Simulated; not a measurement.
# Sr4Cd8Sb7Hf, a composed functional: a self-consistent calculation at fixed positions

Program: an electronic-structure code (development build), plane waves with its own PAW datasets. The cell is a crystal's, with a point defect. It was generated, and needn't be a real material.

## Input

Lengths are in Å, energies in eV and positions fractional. Keys for the starting density, mixing and convergence are left out.

```yaml
crystal:
  lattice:
    - [6.909958, 3.882611, -0.181672]
    - [-4.81377, 8.123984, -0.025439]
    - [-0.140322, -0.105412, 8.188778]
  atoms:
    - { symbol: Sr, position: [0.993249, 0.963656, 0.019492] }
    - { symbol: Sr, position: [0.988202, 0.488665, 0.987899] }
    - { symbol: Sr, position: [0.522297, 0.743796, 0.045497] }
    - { symbol: Sr, position: [0.532713, 0.222709, 0.970347] }
    - { symbol: Cd, position: [0.169601, 0.239311, 0.602313] }
    - { symbol: Cd, position: [0.151436, 0.68635, 0.621885] }
    - { symbol: Cd, position: [0.66083, 0.006921, 0.615346] }
    - { symbol: Cd, position: [0.682902, 0.452137, 0.663808] }
    - { symbol: Cd, position: [0.313023, 0.481431, 0.397184] }
    - { symbol: Cd, position: [0.326539, 0.976689, 0.369675] }
    - { symbol: Cd, position: [0.819366, 0.272932, 0.35972] }
    - { symbol: Cd, position: [0.843195, 0.769718, 0.367936] }
    - { symbol: Sb, position: [0.156754, 0.211801, 0.294366] }
    - { symbol: Hf, position: [0.153064, 0.724395, 0.228186] }
    - { symbol: Sb, position: [0.621674, 0.014104, 0.234429] }
    - { symbol: Sb, position: [0.696788, 0.486285, 0.28038] }
    - { symbol: Sb, position: [0.378305, 0.494198, 0.726326] }
    - { symbol: Sb, position: [0.37404, 0.988484, 0.738766] }
    - { symbol: Sb, position: [0.820368, 0.243331, 0.767019] }
    - { symbol: Sb, position: [0.816295, 0.708696, 0.740671] }
kpoints:
  mp_grid: { grid: [3, 2, 3], shift: [0.5, 0.0, 0.0] }
magnetization:
  spin_polarized: false
scf:
  occupations: { method: fermi_dirac, width: 0.0211 }
  lower_state_search: "off"
hamiltonian:
  pseudopotentials: { kind: paw }
  xc: { exchange: r2scan, correlation: pbesol }
basis:
  ecutwfc: 500
```

## Result

- Free energy: -141767.6648 eV per cell, -7088.3832 eV per atom (its zero depends on the PAW datasets)
- Energy extrapolated to zero smearing: -141767.6586 eV per cell
- Valence electrons: 331
- k-points at the start of the run: 10
- Spin: not polarised

Electrons near each atom are the smooth valence density's integral over a sphere (radii in Å: Sr 1.40, Cd 1.40, Sb 1.40, Hf 1.40). The spheres may overlap, only waves up to 11 Å⁻¹ are summed, and the values aren't ionic charges.

| Atom | Electrons |
|---|---|
| Sr 1 | 7.99 |
| Sr 2 | 8.04 |
| Sr 3 | 8.02 |
| Sr 4 | 8.10 |
| Cd 5 | 18.75 |
| Cd 6 | 18.69 |
| Cd 7 | 18.76 |
| Cd 8 | 19.07 |
| Cd 9 | 18.79 |
| Cd 10 | 18.87 |
| Cd 11 | 18.91 |
| Cd 12 | 18.75 |
| Sb 13 | 13.31 |
| Hf 14 | 23.94 |
| Sb 15 | 13.30 |
| Sb 16 | 13.34 |
| Sb 17 | 13.33 |
| Sb 18 | 13.24 |
| Sb 19 | 13.44 |
| Sb 20 | 13.21 |

Long-wave Fourier components of the smooth valence density, as its integral over the cell times exp(-iG·r), in electrons:

| h k l | d, Å | Re | Im |
|---|---|---|---|
| 0 1 0 | 9.440 | -8.41 | 2.51 |
| 0 0 1 | 8.182 | -74.8 | -11.5 |
| 1 0 0 | 7.918 | 3.78 | 0.85 |
| 0 1 -1 | 6.202 | -10.4 | 22.7 |
| 0 1 1 | 6.165 | 22.8 | -1.67 |
| 1 -1 0 | 6.137 | -30.9 | -14.4 |
| 1 1 0 | 5.999 | 1.33 | 11.7 |
| 1 0 -1 | 5.820 | 14.7 | 28.6 |
| 1 0 1 | 5.568 | -17.1 | -4.81 |
| 1 -1 -1 | 4.983 | -1.30 | -13.6 |
| 1 1 -1 | 4.926 | 7.40 | 0.79 |
| 1 -1 1 | 4.840 | -9.28 | 2.60 |
| 1 1 1 | 4.754 | 9.36 | -8.43 |
| 0 2 0 | 4.720 | -4.32 | -4.15 |

This state isn't known to be the ground state.
